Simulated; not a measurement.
# Cr2O4, PBE +U with spin-orbit coupling: a self-consistent calculation at fixed positions

Program: an electronic-structure code (development build), plane waves with its own PAW datasets. The cell is a known structure type with other elements put in, at an estimated volume. It was generated, and needn't be a real material.

## Input

Lengths are in Å, energies in eV and positions fractional. Keys for the starting density, mixing and convergence are left out.

```yaml
crystal:
  lattice:
    - [4.52754679, 0.0, 0.0]
    - [0.0, 4.52754679, 0.0]
    - [0.0, 0.0, 2.97619047]
  atoms:
    - { symbol: Cr, position: [0.0, 0.0, 0.0] }
    - { symbol: Cr, position: [0.5, 0.5, 0.5] }
    - { symbol: O, position: [0.304, 0.304, 0.0] }
    - { symbol: O, position: [0.696, 0.696, 0.0] }
    - { symbol: O, position: [0.804, 0.196, 0.5] }
    - { symbol: O, position: [0.196, 0.804, 0.5] }
kpoints:
  mp_grid: { grid: [4, 4, 6], shift: [0.5, 0.5, 0.0] }
magnetization:
  noncollinear: true
  spin_orbit: true
scf:
  occupations: { method: fermi_dirac, width: 0.0212 }
hamiltonian:
  pseudopotentials: { kind: paw_fr }
  xc: pbe
  hubbard:
    projectors: all-electron-ortho-atomic
    sites: [{ species: Cr, l: d, u_eff: 2.17 }]
basis:
  ecutwfc: 420
```

## Result

- Free energy: -9020.5907 eV per cell, -1503.4318 eV per atom (its zero depends on the PAW datasets)
- Energy extrapolated to zero smearing: -9020.5905 eV per cell
- Valence electrons: 52
- k-points at the start of the run: 12
- Spin: spinor wavefunctions, with every site's spin moment under 0.01 μB

Electrons near each atom are the smooth valence density's integral over a sphere (radii in Å: Cr 1.40, O 0.95). The spheres may overlap, only waves up to 11 Å⁻¹ are summed, and the values aren't ionic charges.

| Atom | Electrons |
|---|---|
| Cr 1 | 14.26 |
| Cr 2 | 14.26 |
| O 3 | 5.68 |
| O 4 | 5.68 |
| O 5 | 5.68 |
| O 6 | 5.68 |

Eigenvalues of the Hubbard occupation matrices (spin and orbital together):

- Cr 1 3d: 0.19 0.19 0.35 0.35 0.36 0.36 0.37 0.37 0.90 0.90
- Cr 2 3d: 0.19 0.19 0.35 0.35 0.36 0.36 0.37 0.37 0.90 0.90

Long-wave Fourier components of the smooth valence density, as its integral over the cell times exp(-iG·r), in electrons:

| h k l | d, Å | Re | Im |
|---|---|---|---|
| 1 1 0 | 3.201 | 21.1 | 0.00 |
| 1 -1 0 | 3.201 | 21.1 | 0.00 |
| 0 1 1 | 2.487 | 10.9 | 0.00 |
| 0 1 -1 | 2.487 | 10.9 | 0.00 |
| 1 0 1 | 2.487 | 10.9 | 0.00 |
| 1 0 -1 | 2.487 | 10.9 | 0.00 |
| 0 2 0 | 2.264 | 4.00 | 0.00 |
| 2 0 0 | 2.264 | 4.00 | 0.00 |
| 1 1 1 | 2.180 | -11.9 | 0.00 |
| 1 1 -1 | 2.180 | -11.9 | 0.00 |
| 1 -1 1 | 2.180 | 11.9 | 0.00 |
| 1 -1 -1 | 2.180 | 11.9 | 0.00 |
| 1 2 0 | 2.025 | 7.27 | 0.00 |
| 1 -2 0 | 2.025 | -7.27 | 0.00 |

A later search on this cell and these settings reached a state 456 meV per atom lower, so the state above isn't the ground state.
